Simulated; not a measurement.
# Ca2IP, a composed functional: a self-consistent calculation at fixed positions

Program: an electronic-structure code (development build), plane waves with its own PAW datasets. The cell is strained, with displaced atoms. It was generated, and needn't be a real material.

## Input

Lengths are in Å, energies in eV and positions fractional. Keys for the starting density, mixing and convergence are left out.

```yaml
crystal:
  lattice:
    - [4.362248, -0.044883, 0.045688]
    - [-2.219994, 3.9136, -0.092275]
    - [-2.115673, 1.181907, 7.353166]
  atoms:
    - { symbol: Ca, position: [0.215745, 0.820534, 0.661429] }
    - { symbol: Ca, position: [0.823484, 0.211954, 0.331439] }
    - { symbol: I, position: [0.050715, 0.991309, 0.980262] }
    - { symbol: P, position: [0.542281, 0.471629, 0.52774] }
kpoints:
  mp_grid: { grid: [3, 3, 2], shift: [0, 0, 0] }
magnetization:
  spin_polarized: false
scf:
  occupations: { method: fermi_dirac, width: 0.0933 }
hamiltonian:
  pseudopotentials: { kind: paw }
  xc:
    exchange: hjs_pbesol
    correlation: pbesol
    exx: { coeff: 0.3, omega: 0.287 }
basis:
  ecutwfc: 420
```

## Result

The hybrid ran on the mesh above. Its free energy and density were then corrected to a 5×5×3 mesh, by adding the change that a PBEsol run showed between the two meshes.

- Free energy: -11820.8808 eV per cell, -2955.2202 eV per atom (its zero depends on the PAW datasets)
- Valence electrons: 42
- k-points at the start of the run: 10
- Spin: not polarised

Electrons near each atom are the smooth valence density's integral over a sphere (radii in Å: Ca 1.40, I 1.40, P 1.39). The spheres may overlap, only waves up to 11 Å⁻¹ are summed, and the values aren't ionic charges.

| Atom | Electrons |
|---|---|
| Ca 1 | 8.52 |
| Ca 2 | 8.34 |
| I 3 | 15.13 |
| P 4 | 4.61 |

Long-wave Fourier components of the smooth valence density, as the integral over the cell of the density times exp(-iG·r), in electrons:

| h k l | d, Å | Re | Im |
|---|---|---|---|
| 0 0 1 | 7.394 | 2.05 | 2.54 |
| 0 1 0 | 3.854 | 13.7 | -0.29 |
| 1 -1 -1 | 3.757 | 5.89 | -4.82 |
| 1 0 0 | 3.719 | 12.9 | -3.56 |
| 0 0 2 | 3.697 | 7.99 | 1.70 |
| 1 -1 0 | 3.666 | 3.49 | -5.34 |
| 0 1 1 | 3.629 | 1.73 | 3.14 |
| 1 0 -1 | 3.571 | 0.81 | -3.44 |
| 0 1 -1 | 3.239 | 20.3 | -0.92 |
| 1 0 1 | 3.119 | 19.4 | -3.60 |
| 1 -1 -2 | 3.103 | 21.0 | -6.98 |
| 1 -1 1 | 2.955 | 18.7 | -1.49 |
| 1 0 -2 | 2.873 | 13.7 | -6.55 |
| 0 1 2 | 2.873 | 14.9 | 2.73 |

This state isn't known to be the ground state.
